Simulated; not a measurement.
# Hg, HSE06 with spin-orbit coupling: a self-consistent calculation at fixed positions

Program: an electronic-structure code (development build), plane waves with its own PAW datasets. The cell is a known structure type with other elements put in, then strained and with its atoms displaced. It was generated, and needn't be a real material.

## Input

Lengths are in Å, energies in eV and positions fractional. Keys for the starting density, mixing and convergence are left out.

```yaml
crystal:
  lattice:
    - [-1.846074, 1.873802, 1.944374]
    - [1.870334, -1.846057, 1.940889]
    - [1.932309, 1.932292, -1.916629]
  atoms:
    - { symbol: Hg, position: [0.026264, 0.003413, 0.006811] }
kpoints:
  mp_grid: { grid: [4, 4, 4], shift: [0, 0, 0] }
magnetization:
  noncollinear: true
  spin_orbit: true
scf:
  occupations: { method: fermi_dirac }
hamiltonian:
  pseudopotentials: { kind: paw_fr }
  xc: hse06
basis:
  ecutwfc: 420
```

## Result

The hybrid ran on the mesh above. Its free energy and density were then corrected to a 7×7×6 mesh, by adding the change that a PBE run showed between the two meshes.

- Free energy: -13831.9456 eV per cell, -13831.9456 eV per atom (its zero depends on the PAW datasets)
- Valence electrons: 20
- k-points at the start of the run: 36
- Spin: spinor wavefunctions, with every site's spin moment under 0.01 μB

Electrons near each atom are the smooth valence density's integral over a sphere (radii in Å: Hg 1.40). The spheres may overlap, only waves up to 11 Å⁻¹ are summed, and the values aren't ionic charges.

| Atom | Electrons |
|---|---|
| Hg 1 | 18.48 |

Long-wave Fourier components of the smooth valence density, as its integral over the cell times exp(-iG·r), in electrons:

| h k l | d, Å | Re | Im |
|---|---|---|---|
| 0 0 1 | 2.751 | 11.6 | -0.50 |
| 1 0 0 | 2.737 | 11.4 | -1.89 |
| 0 1 0 | 2.733 | 11.5 | -0.25 |
| 1 0 -1 | 2.700 | 11.3 | -1.39 |
| 0 1 -1 | 2.699 | 11.4 | 0.24 |
| 1 -1 0 | 2.629 | 10.9 | -1.58 |
| 1 1 -1 | 1.942 | 7.35 | -1.06 |
| 1 -1 1 | 1.901 | 7.04 | -1.33 |
| 1 -1 -1 | 1.900 | 7.12 | -0.72 |
| 1 1 0 | 1.601 | 4.97 | -0.94 |
| 1 0 1 | 1.593 | 4.90 | -1.03 |
| 0 1 1 | 1.591 | 4.98 | -0.32 |
| 1 1 -2 | 1.573 | 4.83 | -0.49 |
| 0 1 -2 | 1.571 | 4.83 | 0.31 |

This state isn't known to be the ground state.
